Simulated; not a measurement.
# KCl, a composed functional: a self-consistent calculation at fixed positions

Program: an electronic-structure code (development build), plane waves with its own PAW datasets. The cell matches entry 9003128 of the Crystallography Open Database, at 0.994 times its volume per atom.

## Input

Lengths are in Å, energies in eV and positions fractional. Keys for the starting density, mixing and convergence are left out.

```yaml
crystal:
  lattice:
    - [0.0, 3.18793792, 3.18793792]
    - [3.18793792, 0.0, 3.18793792]
    - [3.18793792, 3.18793792, 0.0]
  atoms:
    - { symbol: K, position: [0.0, 0.0, 0.0] }
    - { symbol: Cl, position: [0.5, 0.5, 0.5] }
kpoints:
  mp_grid: { grid: [5, 5, 5], shift: [0.0, 0.0, 0.0] }
magnetization:
  spin_polarized: false
scf:
  occupations: { method: gaussian, width: 0.1017 }
  lower_state_search: "off"
hamiltonian:
  pseudopotentials: { kind: paw }
  xc:
    exchange: { pbe: { weight: 1.0, kappa: 0.864, mu: 0.2714 } }
    correlation: pbe
basis:
  ecutwfc: 420
```

## Result

- Free energy: -2645.8751 eV per cell, -1322.9375 eV per atom (its zero depends on the PAW datasets)
- Energy extrapolated to zero smearing: -2645.8751 eV per cell
- Valence electrons: 16
- k-points at the start of the run: 10
- Spin: not polarised

Electrons near each atom are the smooth valence density's integral over a sphere (radii in Å: K 1.40, Cl 1.28). The spheres may overlap, only waves up to 11 Å⁻¹ are summed, and the values aren't ionic charges.

| Atom | Electrons |
|---|---|
| K 1 | 7.82 |
| Cl 2 | 6.23 |

Long-wave Fourier components of the smooth valence density, as its integral over the cell times exp(-iG·r), in electrons:

| h k l | d, Å | Re | Im |
|---|---|---|---|
| 0 0 1 | 3.681 | 1.36 | 0.00 |
| 0 1 0 | 3.681 | 1.36 | 0.00 |
| 1 0 0 | 3.681 | 1.36 | 0.00 |
| 1 1 1 | 3.681 | 1.36 | 0.00 |
| 0 1 1 | 3.188 | 9.23 | 0.00 |
| 1 0 1 | 3.188 | 9.23 | 0.00 |
| 1 1 0 | 3.188 | 9.23 | 0.00 |
| 0 1 -1 | 2.254 | 5.60 | 0.00 |
| 1 0 -1 | 2.254 | 5.60 | 0.00 |
| 1 1 2 | 2.254 | 5.60 | 0.00 |
| 1 2 1 | 2.254 | 5.60 | 0.00 |
| 1 -1 0 | 2.254 | 5.60 | 0.00 |
| 2 1 1 | 2.254 | 5.60 | 0.00 |
| 0 1 2 | 1.922 | 1.57 | 0.00 |

This state isn't known to be the ground state.
